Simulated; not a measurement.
# Cu4S8Ba4, PBEsol +U: a self-consistent calculation at fixed positions

Program: an electronic-structure code (development build), plane waves with its own PAW datasets. The cell is a known structure type with other elements put in, then strained and with its atoms displaced. It was generated, and needn't be a real material.

## Input

Lengths are in Å, energies in eV and positions fractional. Keys for the starting density, mixing and convergence are left out.

```yaml
crystal:
  lattice:
    - [13.86517, 0.042239, -0.036656]
    - [0.0125, 4.072588, -0.015345]
    - [-0.017141, -0.024247, 6.421604]
  atoms:
    - { symbol: Cu, position: [0.436085, 0.241889, 0.397166] }
    - { symbol: Cu, position: [0.050998, 0.769418, 0.874173] }
    - { symbol: Cu, position: [0.95047, 0.249982, 0.100269] }
    - { symbol: Cu, position: [0.548172, 0.767087, 0.596106] }
    - { symbol: S, position: [0.462229, 0.287751, 0.76388] }
    - { symbol: S, position: [0.045669, 0.784449, 0.263047] }
    - { symbol: S, position: [0.969033, 0.223729, 0.766544] }
    - { symbol: S, position: [0.540505, 0.771424, 0.240422] }
    - { symbol: Ba, position: [0.129412, 0.246739, 0.515064] }
    - { symbol: Ba, position: [0.366581, 0.732459, 0.999483] }
    - { symbol: Ba, position: [0.631558, 0.242482, 0.005009] }
    - { symbol: Ba, position: [0.863285, 0.765107, 0.501313] }
    - { symbol: S, position: [0.300721, 0.240247, 0.218733] }
    - { symbol: S, position: [0.207164, 0.73841, 0.737428] }
    - { symbol: S, position: [0.803552, 0.234469, 0.257364] }
    - { symbol: S, position: [0.717244, 0.737537, 0.776458] }
kpoints:
  mp_grid: { grid: [2, 5, 3], shift: [0.5, 0.5, 0.5] }
magnetization:
  spin_polarized: false
scf:
  occupations: { method: fermi_dirac, width: 0.0292 }
  lower_state_search: "off"
hamiltonian:
  pseudopotentials: { kind: paw }
  xc: pbesol
  hubbard:
    projectors: all-electron-ortho-atomic
    sites: [{ species: Cu, l: d, u_eff: 1.09 }]
basis:
  ecutwfc: 420
```

## Result

- Free energy: -56894.1106 eV per cell, -3555.8819 eV per atom (its zero depends on the PAW datasets)
- Energy extrapolated to zero smearing: -56894.0817 eV per cell
- Valence electrons: 164
- k-points at the start of the run: 15
- Spin: not polarised

Electrons near each atom are the smooth valence density's integral over a sphere (radii in Å: Cu 1.40, S 1.32, Ba 1.40). The spheres may overlap, only waves up to 11 Å⁻¹ are summed, and the values aren't ionic charges.

| Atom | Electrons |
|---|---|
| Cu 1 | 18.49 |
| Cu 2 | 18.54 |
| Cu 3 | 18.62 |
| Cu 4 | 18.35 |
| S 5 | 5.37 |
| S 6 | 5.31 |
| S 7 | 5.49 |
| S 8 | 5.36 |
| Ba 9 | 7.62 |
| Ba 10 | 7.64 |
| Ba 11 | 7.58 |
| Ba 12 | 7.58 |
| S 13 | 5.44 |
| S 14 | 5.39 |
| S 15 | 5.41 |
| S 16 | 5.33 |

Eigenvalues of the Hubbard occupation matrices (for one spin):

- Cu 1 3d: 0.94 0.97 0.98 0.98 0.99
- Cu 2 3d: 0.94 0.97 0.97 0.99 0.99
- Cu 3 3d: 0.94 0.96 0.97 0.99 0.99
- Cu 4 3d: 0.96 0.96 0.97 0.99 0.99

Long-wave Fourier components of the smooth valence density, as its integral over the cell times exp(-iG·r), in electrons:

| h k l | d, Å | Re | Im |
|---|---|---|---|
| 1 0 0 | 13.865 | 0.89 | -2.05 |
| 2 0 0 | 6.932 | 53.6 | 2.92 |
| 0 0 1 | 6.421 | 0.15 | 2.12 |
| 1 0 -1 | 5.839 | 30.3 | -1.58 |
| 1 0 1 | 5.815 | 31.8 | 4.68 |
| 2 0 -1 | 4.723 | -27.6 | -2.06 |
| 2 0 1 | 4.699 | 26.9 | 1.67 |
| 3 0 0 | 4.622 | 2.44 | -4.34 |
| 0 1 0 | 4.072 | 5.96 | -0.15 |
| 1 1 0 | 3.914 | 0.64 | 0.03 |
| 1 -1 0 | 3.901 | 3.11 | 1.55 |
| 3 0 -1 | 3.760 | 41.2 | 5.07 |
| 3 0 1 | 3.742 | 44.7 | 1.97 |
| 2 1 0 | 3.521 | 37.8 | -1.84 |

This state isn't known to be the ground state.
